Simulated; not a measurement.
# Cs4In6, LDA with spin-orbit coupling: a self-consistent calculation at fixed positions

Program: an electronic-structure code (development build), plane waves with its own PAW datasets. The cell is strained, with displaced atoms. It was generated, and needn't be a real material.

## Input

Lengths are in Å, energies in eV and positions fractional. Keys for the starting density, mixing and convergence are left out.

```yaml
crystal:
  lattice:
    - [0.016872, 7.110209, -0.039384]
    - [6.976135, 0.016872, -0.016476]
    - [3.516189, 3.610596, -8.330065]
  atoms:
    - { symbol: Cs, position: [0.245223, 0.756837, 0.500027] }
    - { symbol: In, position: [0.993007, 0.286423, 0.007809] }
    - { symbol: In, position: [0.709209, 0.995111, 0.99557] }
    - { symbol: In, position: [0.995348, 0.704282, 0.007848] }
    - { symbol: In, position: [0.304436, 0.008659, 0.989611] }
    - { symbol: In, position: [0.142567, 0.150729, 0.718197] }
    - { symbol: In, position: [0.862096, 0.855313, 0.275049] }
    - { symbol: Cs, position: [0.388785, 0.390031, 0.228056] }
    - { symbol: Cs, position: [0.629422, 0.623729, 0.765621] }
    - { symbol: Cs, position: [0.732056, 0.242526, 0.500854] }
kpoints:
  mp_grid: { grid: [3, 3, 2], shift: [0.5, 0.0, 0.5] }
magnetization:
  noncollinear: true
  spin_orbit: true
scf:
  occupations: { method: fermi_dirac }
hamiltonian:
  pseudopotentials: { kind: paw_fr }
  xc: lda
basis:
  ecutwfc: 420
```

## Result

- Free energy: -54792.1121 eV per cell, -5479.2112 eV per atom (its zero depends on the PAW datasets)
- Energy extrapolated to zero smearing: -54792.0787 eV per cell
- Valence electrons: 114
- k-points at the start of the run: 9
- Spin: spinor wavefunctions, with every site's spin moment under 0.01 μB

Electrons near each atom are the smooth valence density's integral over a sphere (radii in Å: Cs 1.40, In 1.40). The spheres may overlap, only waves up to 11 Å⁻¹ are summed, and the values aren't ionic charges.

| Atom | Electrons |
|---|---|
| Cs 1 | 6.67 |
| In 2 | 11.49 |
| In 3 | 11.49 |
| In 4 | 11.49 |
| In 5 | 11.47 |
| In 6 | 11.43 |
| In 7 | 11.45 |
| Cs 8 | 6.66 |
| Cs 9 | 6.67 |
| Cs 10 | 6.67 |

Long-wave Fourier components of the smooth valence density, as its integral over the cell times exp(-iG·r), in electrons:

| h k l | d, Å | Re | Im |
|---|---|---|---|
| 0 0 1 | 8.302 | 30.3 | -0.07 |
| 1 0 1 | 6.562 | 21.4 | 0.20 |
| 1 0 0 | 6.510 | 20.2 | 1.45 |
| 0 1 1 | 6.442 | 21.7 | 1.19 |
| 0 1 0 | 6.421 | 21.1 | -0.27 |
| 1 1 1 | 4.991 | 9.09 | -2.03 |
| 1 -1 0 | 4.968 | 10.1 | -0.74 |
| 1 0 2 | 4.391 | 2.52 | -2.06 |
| 0 1 2 | 4.346 | 3.95 | 1.53 |
| 1 0 -1 | 4.344 | 2.57 | 2.41 |
| 0 1 -1 | 4.326 | 2.17 | -1.19 |
| 1 1 2 | 4.299 | -1.65 | 0.49 |
| 1 -1 1 | 4.271 | -2.87 | 0.70 |
| 1 1 0 | 4.257 | -5.40 | 0.85 |

This state isn't known to be the ground state.
